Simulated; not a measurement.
# S6Be2Cl2As4, a composed functional: a self-consistent calculation at fixed positions

Program: an electronic-structure code (development build), plane waves with its own PAW datasets. The cell is a known structure type with other elements put in, at an estimated volume, with no exact symmetry. It was generated, and needn't be a real material.

## Input

Lengths are in Å, energies in eV and positions fractional. Keys for the starting density, mixing and convergence are left out.

```yaml
crystal:
  lattice:
    - [7.333825, 0.02606426, -0.04951437]
    - [0.01342315, 3.75619337, 0.03860398]
    - [-2.39925747, 0.09349524, 10.1002078]
  atoms:
    - { symbol: S, position: [0.045076, 0.272657, 0.155766] }
    - { symbol: S, position: [0.967498, 0.764424, 0.871417] }
    - { symbol: Be, position: [0.047973, 0.276914, 0.414255] }
    - { symbol: Be, position: [0.918394, 0.763796, 0.603621] }
    - { symbol: S, position: [0.695719, 0.285649, 0.579313] }
    - { symbol: S, position: [0.334908, 0.768042, 0.416105] }
    - { symbol: S, position: [0.196426, 0.276372, 0.668611] }
    - { symbol: S, position: [0.789881, 0.720899, 0.331725] }
    - { symbol: Cl, position: [0.576872, 0.254591, 0.897917] }
    - { symbol: Cl, position: [0.402459, 0.732532, 0.095355] }
    - { symbol: As, position: [0.539005, 0.219217, 0.345595] }
    - { symbol: As, position: [0.456447, 0.796852, 0.656248] }
    - { symbol: As, position: [0.19995, 0.251755, 0.926244] }
    - { symbol: As, position: [0.81036, 0.748476, 0.082995] }
kpoints:
  mp_grid: { grid: [3, 5, 2], shift: [0.0, 0.5, 0.0] }
magnetization:
  spin_polarized: false
scf:
  occupations: { method: fermi_dirac }
  lower_state_search: "off"
hamiltonian:
  pseudopotentials: { kind: paw }
  xc: { exchange: pbe, correlation: pbe }
basis:
  ecutwfc: 420
```

## Result

- Free energy: -27180.8875 eV per cell, -1941.4920 eV per atom (its zero depends on the PAW datasets)
- Energy extrapolated to zero smearing: -27180.7964 eV per cell
- Valence electrons: 114
- k-points at the start of the run: 16
- Spin: not polarised

Electrons near each atom are the smooth valence density's integral over a sphere (radii in Å: S 1.32, Be 1.31, Cl 1.28, As 1.40). The spheres may overlap, only waves up to 11 Å⁻¹ are summed, and the values aren't ionic charges.

| Atom | Electrons |
|---|---|
| S 1 | 5.15 |
| S 2 | 5.20 |
| Be 3 | 1.18 |
| Be 4 | 1.27 |
| S 5 | 5.23 |
| S 6 | 5.23 |
| S 7 | 5.15 |
| S 8 | 5.21 |
| Cl 9 | 6.15 |
| Cl 10 | 6.17 |
| As 11 | 13.73 |
| As 12 | 13.63 |
| As 13 | 13.63 |
| As 14 | 13.61 |

Long-wave Fourier components of the smooth valence density, as its integral over the cell times exp(-iG·r), in electrons:

| h k l | d, Å | Re | Im |
|---|---|---|---|
| 0 0 1 | 10.082 | 8.86 | -0.97 |
| 1 0 0 | 7.123 | -16.3 | -0.91 |
| 1 0 -1 | 6.605 | 5.03 | -1.23 |
| 1 0 1 | 5.258 | 34.0 | -2.26 |
| 0 0 2 | 5.041 | 7.05 | -0.18 |
| 1 0 -2 | 4.672 | -0.12 | 1.38 |
| 0 1 0 | 3.756 | 2.70 | -0.18 |
| 1 0 2 | 3.719 | 12.4 | -2.63 |
| 2 0 -1 | 3.641 | -17.9 | 0.21 |
| 2 0 0 | 3.562 | 3.24 | 2.20 |
| 0 1 1 | 3.543 | -1.96 | 1.82 |
| 0 1 -1 | 3.496 | -3.47 | -0.81 |
| 1 0 -3 | 3.364 | -30.6 | -3.28 |
| 0 0 3 | 3.361 | 21.3 | 0.70 |

This state isn't known to be the ground state.
